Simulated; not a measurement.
# Ga3I6Te, PBE: a self-consistent calculation at fixed positions

Program: an electronic-structure code (development build), plane waves with its own PAW datasets. The system is an isolated atom, molecule or cluster in a periodic box.

## Input

Lengths are in Å, energies in eV and positions fractional. Keys for the starting density, mixing and convergence are left out.

```yaml
crystal:
  lattice:
    - [18.845747, 0.0, 0.0]
    - [0.0, 18.845747, 0.0]
    - [0.0, 0.0, 18.845747]
  atoms:
    - { symbol: Ga, position: [0.407403111, 0.525064164, 0.382904334] }
    - { symbol: I, position: [0.325885618, 0.430036126, 0.382904334] }
    - { symbol: Ga, position: [0.407403111, 0.525064164, 0.617095666] }
    - { symbol: I, position: [0.325885618, 0.430036126, 0.617095666] }
    - { symbol: Ga, position: [0.575272743, 0.630466442, 0.5] }
    - { symbol: I, position: [0.502887358, 0.310524881, 0.382904334] }
    - { symbol: I, position: [0.661624882, 0.430036126, 0.382904334] }
    - { symbol: Te, position: [0.5, 0.5, 0.5] }
    - { symbol: I, position: [0.502887358, 0.310524881, 0.617095666] }
    - { symbol: I, position: [0.661624882, 0.430036126, 0.617095666] }
kpoints:
  mp_grid: { grid: [1, 1, 1], shift: [0.0, 0.0, 0.0] }
magnetization:
  spin_polarized: false
scf:
  occupations: { method: fermi_dirac }
  lower_state_search: "off"
hamiltonian:
  pseudopotentials: { kind: paw }
  xc: pbe
total_charge: 1
basis:
  ecutwfc: 420
```

## Result

- Free energy: -63396.5120 eV per cell, -6339.6512 eV per atom (its zero depends on the PAW datasets)
- Energy extrapolated to zero smearing: -63396.1390 eV per cell
- Valence electrons: 156
- k-points at the start of the run: 1
- Spin: not polarised

Electrons near each atom are the smooth valence density's integral over a sphere (radii in Å: Ga 1.40, I 1.40, Te 1.40). The spheres may overlap, only waves up to 11 Å⁻¹ are summed, and the values aren't ionic charges.

| Atom | Electrons |
|---|---|
| Ga 1 | 11.82 |
| I 2 | 15.10 |
| Ga 3 | 11.82 |
| I 4 | 15.10 |
| Ga 5 | 11.48 |
| I 6 | 14.88 |
| I 7 | 14.88 |
| Te 8 | 13.94 |
| I 9 | 14.88 |
| I 10 | 14.88 |

Long-wave Fourier components of the smooth valence density, as its integral over the cell times exp(-iG·r), in electrons:

| h k l | d, Å | Re | Im |
|---|---|---|---|
| 0 0 1 | 18.846 | -121 | 0.00 |
| 0 1 0 | 18.846 | -122 | -46.4 |
| 1 0 0 | 18.846 | -114 | -8.70 |
| 0 1 1 | 13.326 | 95.4 | 31.5 |
| 0 1 -1 | 13.326 | 95.4 | 31.5 |
| 1 0 1 | 13.326 | 90.5 | 4.94 |
| 1 0 -1 | 13.326 | 90.5 | 4.94 |
| 1 1 0 | 13.326 | 83.3 | 43.7 |
| 1 -1 0 | 13.326 | 87.1 | -22.6 |
| 1 1 1 | 10.881 | -65.7 | -28.9 |
| 1 1 -1 | 10.881 | -65.7 | -28.9 |
| 1 -1 1 | 10.881 | -70.6 | 15.3 |
| 1 -1 -1 | 10.881 | -70.6 | 15.3 |
| 0 0 2 | 9.423 | 39.1 | 0.00 |

This state isn't known to be the ground state.
